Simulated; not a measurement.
# Se2Cu3, a composed functional: a self-consistent calculation at fixed positions

Program: an electronic-structure code (development build), plane waves with its own PAW datasets. The cell is a known structure type with other elements put in, at an estimated volume. It was generated, and needn't be a real material.

## Input

Lengths are in Å, energies in eV and positions fractional. Keys for the starting density, mixing and convergence are left out.

```yaml
crystal:
  lattice:
    - [3.07858, 1.777421, 2.468004]
    - [-3.07858, 1.777421, 2.468004]
    - [0.0, -3.554841, 2.468004]
  atoms:
    - { symbol: Se, position: [0.74001, 0.74001, 0.74001] }
    - { symbol: Se, position: [0.25999, 0.25999, 0.25999] }
    - { symbol: Cu, position: [0.7531, 0.2469, 0.0], spin: 1.0 }
    - { symbol: Cu, position: [0.0, 0.7531, 0.2469], spin: 1.0 }
    - { symbol: Cu, position: [0.2469, 0.0, 0.7531], spin: 1.0 }
kpoints:
  mp_grid: { grid: [3, 3, 3], shift: [0, 0, 0] }
magnetization:
  spin_polarized: true
scf:
  occupations: { method: fermi_dirac }
hamiltonian:
  pseudopotentials: { kind: paw }
  xc:
    exchange: pbe
    correlation: pbe
    exx: { coeff: 0.132, omega: 0.252 }
basis:
  ecutwfc: 420
```

## Result

The hybrid ran on the mesh above. Its free energy and density were then corrected to a 4×4×4 mesh, by adding the change that a PBE run showed between the two meshes.

- Free energy: -30814.1519 eV per cell, -6162.8304 eV per atom (its zero depends on the PAW datasets)
- Valence electrons: 89
- k-points at the start of the run: 6
- Spin: collinear, with every site's spin moment under 0.01 μB

Electrons near each atom are the smooth valence density's integral over a sphere (radii in Å: Se 1.40, Cu 1.40). The spheres may overlap, only waves up to 11 Å⁻¹ are summed, and the values aren't ionic charges.

| Atom | Electrons |
|---|---|
| Se 1 | 15.27 |
| Se 2 | 15.27 |
| Cu 3 | 18.77 |
| Cu 4 | 18.77 |
| Cu 5 | 18.77 |

Long-wave Fourier components of the smooth valence density, as the integral over the cell of the density times exp(-iG·r), in electrons:

| h k l | d, Å | Re | Im |
|---|---|---|---|
| 0 0 1 | 4.327 | 15.5 | 0.00 |
| 1 0 0 | 4.327 | 15.5 | 0.00 |
| 0 1 0 | 4.327 | 15.5 | 0.00 |
| 0 1 -1 | 3.079 | 7.92 | -28.9 |
| 1 0 -1 | 3.079 | 7.92 | 28.9 |
| 1 -1 0 | 3.079 | 7.92 | -28.9 |
| 0 1 1 | 3.041 | -6.51 | 0.00 |
| 1 0 1 | 3.041 | -6.51 | 0.00 |
| 1 1 0 | 3.041 | -6.51 | 0.00 |
| 1 1 -1 | 2.509 | -14.5 | 0.00 |
| 1 -1 1 | 2.509 | -14.5 | 0.00 |
| 1 -1 -1 | 2.509 | -14.5 | 0.00 |
| 1 1 1 | 2.468 | 43.0 | 0.00 |
| 0 0 2 | 2.163 | -28.7 | 0.00 |

This state isn't known to be the ground state.
